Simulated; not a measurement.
# Os8B2Tb2, a composed functional: a self-consistent calculation at fixed positions

Program: an electronic-structure code (development build), plane waves with its own PAW datasets. The cell is a slab in vacuum. It was generated, and needn't be a real material.

## Input

Lengths are in Å, energies in eV and positions fractional. Keys for the starting density, mixing and convergence are left out.

```yaml
crystal:
  lattice:
    - [5.211873, 0.0, 0.0]
    - [-0.04048, -7.095893, 0.0]
    - [0.0, 0.0, 19.88614838]
  atoms:
    - { symbol: Os, position: [0.928723, 0.968591, 0.5725668] }
    - { symbol: Os, position: [0.402614, 0.019467, 0.49347198] }
    - { symbol: B, position: [0.915147, 0.499153, 0.56778285] }
    - { symbol: B, position: [0.461356, 0.504701, 0.49574783] }
    - { symbol: Os, position: [0.421176, 0.285096, 0.4274332] }
    - { symbol: Os, position: [0.214073, 0.26757, 0.54385472] }
    - { symbol: Os, position: [0.67778, 0.286808, 0.5326451] }
    - { symbol: Os, position: [0.647829, 0.692844, 0.53981936] }
    - { symbol: Os, position: [0.159699, 0.690745, 0.5429616] }
    - { symbol: Os, position: [0.447599, 0.722512, 0.43502019] }
    - { symbol: Tb, position: [0.908575, 0.990699, 0.44532666] }
    - { symbol: Tb, position: [0.907248, 0.513229, 0.43705291] }
kpoints:
  mp_grid: { grid: [4, 3, 1], shift: [0.0, 0.5, 0.0] }
magnetization:
  spin_polarized: false
scf:
  occupations: { method: fermi_dirac }
  lower_state_search: standard
hamiltonian:
  pseudopotentials: { kind: paw }
  xc: { exchange: r2scan, correlation: pbe }
efield:
  axis: 3
  dipole_correction: true
  amplitude: -0.155
basis:
  ecutwfc: 500
```

## Result

- Free energy: -111361.4159 eV per cell, -9280.1180 eV per atom (its zero depends on the PAW datasets)
- Energy extrapolated to zero smearing: -111361.2165 eV per cell
- Valence electrons: 172
- k-points at the start of the run: 7
- Spin: not polarised

Electrons near each atom are the smooth valence density's integral over a sphere (radii in Å: Os 1.40, B 1.15, Tb 1.40). The spheres may overlap, only waves up to 11 Å⁻¹ are summed, and the values aren't ionic charges.

| Atom | Electrons |
|---|---|
| Os 1 | 15.05 |
| Os 2 | 15.71 |
| B 3 | 3.50 |
| B 4 | 4.17 |
| Os 5 | 15.27 |
| Os 6 | 15.34 |
| Os 7 | 15.55 |
| Os 8 | 15.74 |
| Os 9 | 15.48 |
| Os 10 | 15.41 |
| Tb 11 | 17.12 |
| Tb 12 | 17.10 |

Long-wave Fourier components of the smooth valence density, as its integral over the cell times exp(-iG·r), in electrons:

| h k l | d, Å | Re | Im |
|---|---|---|---|
| 0 0 1 | 19.886 | -160 | -3.55 |
| 0 0 2 | 9.943 | 128 | 5.35 |
| 0 1 0 | 7.096 | 2.28 | 2.27 |
| 0 1 1 | 6.683 | -3.54 | 2.00 |
| 0 1 -1 | 6.683 | -1.25 | -5.94 |
| 0 0 3 | 6.629 | -84.0 | -4.45 |
| 0 1 2 | 5.776 | 4.42 | -4.99 |
| 0 1 -2 | 5.776 | 1.03 | 7.26 |
| 1 0 0 | 5.212 | -0.72 | 3.87 |
| 1 0 1 | 5.042 | 1.42 | 3.28 |
| 1 0 -1 | 5.042 | 1.60 | -9.95 |
| 0 0 4 | 4.971 | 38.3 | 0.87 |
| 0 1 3 | 4.844 | -4.57 | 5.54 |
| 0 1 -3 | 4.844 | -1.90 | -5.29 |

This state isn't known to be the ground state.
